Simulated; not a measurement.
# S8Hg2Se2, r2SCAN: a self-consistent calculation at fixed positions

Program: an electronic-structure code (development build), plane waves with its own PAW datasets. The cell is a known structure type with other elements put in, then strained and with its atoms displaced. It was generated, and needn't be a real material.

## Input

Lengths are in Å, energies in eV and positions fractional. Keys for the starting density, mixing and convergence are left out.

```yaml
crystal:
  lattice:
    - [7.942969, 0.201955, 0.245217]
    - [0.14794, 5.846461, -0.098185]
    - [0.181752, -0.099344, 5.982373]
  atoms:
    - { symbol: S, position: [0.001996, 0.656412, 0.410273] }
    - { symbol: S, position: [0.505298, 0.329211, 0.902191] }
    - { symbol: Hg, position: [0.008848, 0.849379, 0.988005] }
    - { symbol: Hg, position: [0.499715, 0.147128, 0.517648] }
    - { symbol: S, position: [0.021901, 0.306405, 0.780296] }
    - { symbol: S, position: [0.492384, 0.705405, 0.299421] }
    - { symbol: Se, position: [4.8e-05, 0.339838, 0.471662] }
    - { symbol: Se, position: [0.494174, 0.651936, 0.98849] }
    - { symbol: S, position: [0.697203, 0.827743, 0.831812] }
    - { symbol: S, position: [0.810409, 0.182789, 0.337875] }
    - { symbol: S, position: [0.309537, 0.815207, 0.840436] }
    - { symbol: S, position: [0.195605, 0.202385, 0.334436] }
kpoints:
  mp_grid: { grid: [3, 3, 3], shift: [0.0, 0.5, 0.5] }
magnetization:
  spin_polarized: false
scf:
  occupations: { method: fermi_dirac }
  lower_state_search: "off"
hamiltonian:
  pseudopotentials: { kind: paw }
  xc: r2scan
basis:
  ecutwfc: 500
```

## Result

- Free energy: -45847.7977 eV per cell, -3820.6498 eV per atom (its zero depends on the PAW datasets)
- Energy extrapolated to zero smearing: -45847.7739 eV per cell
- Valence electrons: 120
- k-points at the start of the run: 14
- Spin: not polarised

Electrons near each atom are the smooth valence density's integral over a sphere (radii in Å: S 1.32, Hg 1.40, Se 1.40). The spheres may overlap, only waves up to 11 Å⁻¹ are summed, and the values aren't ionic charges.

| Atom | Electrons |
|---|---|
| S 1 | 5.72 |
| S 2 | 5.67 |
| Hg 3 | 18.41 |
| Hg 4 | 18.44 |
| S 5 | 5.76 |
| S 6 | 5.74 |
| Se 7 | 17.14 |
| Se 8 | 16.62 |
| S 9 | 5.35 |
| S 10 | 5.56 |
| S 11 | 5.63 |
| S 12 | 5.88 |

Long-wave Fourier components of the smooth valence density, as its integral over the cell times exp(-iG·r), in electrons:

| h k l | d, Å | Re | Im |
|---|---|---|---|
| 1 0 0 | 7.924 | 0.10 | -2.45 |
| 0 0 1 | 5.971 | -0.49 | 2.10 |
| 0 1 0 | 5.838 | 4.43 | -0.63 |
| 1 0 1 | 4.919 | -2.11 | -6.98 |
| 1 1 0 | 4.822 | 0.12 | -1.46 |
| 1 0 -1 | 4.632 | -2.20 | 4.05 |
| 1 -1 0 | 4.587 | -1.31 | 2.81 |
| 0 1 -1 | 4.251 | 3.41 | 42.8 |
| 0 1 1 | 4.102 | -3.58 | 47.5 |
| 2 0 0 | 3.962 | 57.5 | -1.28 |
| 1 1 1 | 3.767 | 29.5 | -0.31 |
| 1 -1 1 | 3.756 | 34.2 | -1.55 |
| 1 1 -1 | 3.736 | 36.6 | 1.34 |
| 1 -1 -1 | 3.530 | 26.2 | -1.18 |

This state isn't known to be the ground state.
